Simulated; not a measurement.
# BSe, r2SCAN: a self-consistent calculation at fixed positions

Program: an electronic-structure code (development build), plane waves with its own PAW datasets. The cell is a known structure type with other elements put in, at an estimated volume. It was generated, and needn't be a real material.

## Input

Lengths are in Å, energies in eV and positions fractional. Keys for the starting density, mixing and convergence are left out.

```yaml
crystal:
  lattice:
    - [0.0, 2.576376, 2.576376]
    - [2.576376, 0.0, 2.576376]
    - [2.576376, 2.576376, 0.0]
  atoms:
    - { symbol: B, position: [0.5, 0.5, 0.5] }
    - { symbol: Se, position: [0.0, 0.0, 0.0] }
kpoints:
  mp_grid: { grid: [6, 6, 6], shift: [0.0, 0.0, 0.0] }
magnetization:
  spin_polarized: false
scf:
  occupations: { method: fermi_dirac }
  lower_state_search: "off"
hamiltonian:
  pseudopotentials: { kind: paw }
  xc: r2scan
basis:
  ecutwfc: 500
```

## Result

- Free energy: -5632.1448 eV per cell, -2816.0724 eV per atom (its zero depends on the PAW datasets)
- Energy extrapolated to zero smearing: -5632.1258 eV per cell
- Valence electrons: 19
- k-points at the start of the run: 16
- Spin: not polarised

Electrons near each atom are the smooth valence density's integral over a sphere (radii in Å: B 1.15, Se 1.40). The spheres may overlap, only waves up to 11 Å⁻¹ are summed, and the values aren't ionic charges.

| Atom | Electrons |
|---|---|
| B 1 | 2.07 |
| Se 2 | 14.82 |

Long-wave Fourier components of the smooth valence density, as its integral over the cell times exp(-iG·r), in electrons:

| h k l | d, Å | Re | Im |
|---|---|---|---|
| 0 0 1 | 2.975 | 9.59 | 0.00 |
| 0 1 0 | 2.975 | 9.59 | 0.00 |
| 1 0 0 | 2.975 | 9.59 | 0.00 |
| 1 1 1 | 2.975 | 9.59 | 0.00 |
| 0 1 1 | 2.576 | 10.6 | 0.00 |
| 1 0 1 | 2.576 | 10.6 | 0.00 |
| 1 1 0 | 2.576 | 10.6 | 0.00 |
| 1 2 1 | 1.822 | 7.24 | 0.00 |
| 2 1 1 | 1.822 | 7.24 | 0.00 |
| 0 1 -1 | 1.822 | 7.24 | 0.00 |
| 1 0 -1 | 1.822 | 7.24 | 0.00 |
| 1 1 2 | 1.822 | 7.24 | 0.00 |
| 1 -1 0 | 1.822 | 7.24 | 0.00 |
| 0 1 2 | 1.554 | 5.84 | 0.00 |

This state isn't known to be the ground state.
